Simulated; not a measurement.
# NdBi2O4Br, PBE: a self-consistent calculation at fixed positions

Program: an electronic-structure code (development build), plane waves with its own PAW datasets. The cell is strained, with displaced atoms. It was generated, and needn't be a real material.

## Input

Lengths are in Å, energies in eV and positions fractional. Keys for the starting density, mixing and convergence are left out.

```yaml
crystal:
  lattice:
    - [4.037486, -0.014896, 0.002298]
    - [-0.014896, 3.862221, -0.040789]
    - [0.005394, -0.095744, 9.163379]
  atoms:
    - { symbol: Nd, position: [0.036451, 0.939034, 0.981852] }
    - { symbol: Bi, position: [0.54976, 0.470429, 0.705248] }
    - { symbol: Bi, position: [0.518559, 0.426249, 0.287927] }
    - { symbol: O, position: [0.497371, 0.960607, 0.82573] }
    - { symbol: O, position: [0.059459, 0.472771, 0.83107] }
    - { symbol: O, position: [0.505537, 0.023131, 0.180415] }
    - { symbol: O, position: [0.937428, 0.454934, 0.114982] }
    - { symbol: Br, position: [0.999943, 0.064587, 0.482443] }
kpoints:
  mp_grid: { grid: [5, 5, 2], shift: [0.5, 0.5, 0.0] }
magnetization:
  spin_polarized: false
scf:
  occupations: { method: fermi_dirac }
  lower_state_search: "off"
hamiltonian:
  pseudopotentials: { kind: paw }
  xc: pbe
basis:
  ecutwfc: 420
```

## Result

- Free energy: -37178.5776 eV per cell, -4647.3222 eV per atom (its zero depends on the PAW datasets)
- Energy extrapolated to zero smearing: -37178.2709 eV per cell
- Valence electrons: 75
- k-points at the start of the run: 26
- Spin: not polarised

Electrons near each atom are the smooth valence density's integral over a sphere (radii in Å: Nd 1.40, Bi 1.40, O 0.95, Br 1.40). The spheres may overlap, only waves up to 11 Å⁻¹ are summed, and the values aren't ionic charges.

| Atom | Electrons |
|---|---|
| Nd 1 | 11.58 |
| Bi 2 | 12.71 |
| Bi 3 | 13.08 |
| O 4 | 5.68 |
| O 5 | 5.66 |
| O 6 | 5.80 |
| O 7 | 5.63 |
| Br 8 | 6.11 |

Long-wave Fourier components of the smooth valence density, as its integral over the cell times exp(-iG·r), in electrons:

| h k l | d, Å | Re | Im |
|---|---|---|---|
| 0 0 1 | 9.162 | 11.6 | 1.69 |
| 0 0 2 | 4.581 | -13.5 | 1.90 |
| 1 0 0 | 4.037 | -7.32 | 2.45 |
| 0 1 0 | 3.861 | -6.56 | -6.35 |
| 1 0 1 | 3.696 | 11.8 | -0.22 |
| 1 0 -1 | 3.693 | 8.61 | -4.43 |
| 0 1 -1 | 3.585 | 11.5 | 6.18 |
| 0 1 1 | 3.532 | 2.06 | 3.09 |
| 0 0 3 | 3.054 | -1.39 | -1.50 |
| 1 0 2 | 3.030 | 31.0 | -1.55 |
| 1 0 -2 | 3.027 | 21.8 | -4.95 |
| 0 1 -2 | 2.983 | 19.0 | 2.05 |
| 0 1 2 | 2.922 | 15.3 | 8.77 |
| 1 -1 0 | 2.801 | 3.24 | -7.62 |

This state isn't known to be the ground state.
